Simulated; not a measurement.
# Ge2Br6Rb2, r2SCAN: a self-consistent calculation at fixed positions

Program: an electronic-structure code (development build), plane waves with its own PAW datasets. The cell is a known structure type with other elements put in, at an estimated volume. It was generated, and needn't be a real material.

## Input

Lengths are in Å, energies in eV and positions fractional. Keys for the starting density, mixing and convergence are left out.

```yaml
crystal:
  lattice:
    - [8.242298, 0.0, 0.0]
    - [0.0, 7.161967, 0.0]
    - [-1.683697, 0.0, 5.742915]
  atoms:
    - { symbol: Ge, position: [0.1205, 0.25, 0.0738] }
    - { symbol: Ge, position: [0.8795, 0.75, 0.9262] }
    - { symbol: Br, position: [0.1256, 0.25, 0.6761] }
    - { symbol: Br, position: [0.8744, 0.75, 0.3239] }
    - { symbol: Br, position: [0.3233, 0.0062, 0.1878] }
    - { symbol: Br, position: [0.6767, 0.5062, 0.8122] }
    - { symbol: Br, position: [0.6767, 0.9938, 0.8122] }
    - { symbol: Br, position: [0.3233, 0.4938, 0.1878] }
    - { symbol: Rb, position: [0.7057, 0.25, 0.3257] }
    - { symbol: Rb, position: [0.2943, 0.75, 0.6743] }
kpoints:
  mp_grid: { grid: [3, 3, 3], shift: [0.0, 0.5, 0.0] }
magnetization:
  spin_polarized: false
scf:
  occupations: { method: fermi_dirac, width: 0.0314 }
  lower_state_search: "off"
hamiltonian:
  pseudopotentials: { kind: paw }
  xc: r2scan
basis:
  ecutwfc: 500
```

## Result

- Free energy: -31930.6003 eV per cell, -3193.0600 eV per atom (its zero depends on the PAW datasets)
- Energy extrapolated to zero smearing: -31930.6003 eV per cell
- Valence electrons: 88
- k-points at the start of the run: 10
- Spin: not polarised

Electrons near each atom are the smooth valence density's integral over a sphere (radii in Å: Ge 1.40, Br 1.40, Rb 1.40). The spheres may overlap, only waves up to 11 Å⁻¹ are summed, and the values aren't ionic charges.

| Atom | Electrons |
|---|---|
| Ge 1 | 12.87 |
| Ge 2 | 12.87 |
| Br 3 | 6.13 |
| Br 4 | 6.13 |
| Br 5 | 6.15 |
| Br 6 | 6.15 |
| Br 7 | 6.15 |
| Br 8 | 6.15 |
| Rb 9 | 7.45 |
| Rb 10 | 7.45 |

Long-wave Fourier components of the smooth valence density, as its integral over the cell times exp(-iG·r), in electrons:

| h k l | d, Å | Re | Im |
|---|---|---|---|
| 1 0 0 | 7.909 | 12.4 | 0.00 |
| 0 0 1 | 5.743 | 19.0 | 0.00 |
| 1 0 -1 | 5.430 | 17.3 | 0.00 |
| 1 1 0 | 5.309 | -11.9 | 0.00 |
| 1 -1 0 | 5.309 | 11.9 | 0.00 |
| 0 1 1 | 4.480 | -13.2 | 0.00 |
| 0 1 -1 | 4.480 | 13.2 | 0.00 |
| 1 1 -1 | 4.327 | -17.9 | 0.00 |
| 1 -1 -1 | 4.327 | 17.9 | 0.00 |
| 1 0 1 | 4.128 | 3.98 | 0.00 |
| 2 0 0 | 3.955 | -18.3 | 0.00 |
| 2 0 -1 | 3.794 | -2.94 | 0.00 |
| 0 2 0 | 3.581 | -23.5 | 0.00 |
| 1 1 1 | 3.576 | -14.3 | 0.00 |

This state isn't known to be the ground state.
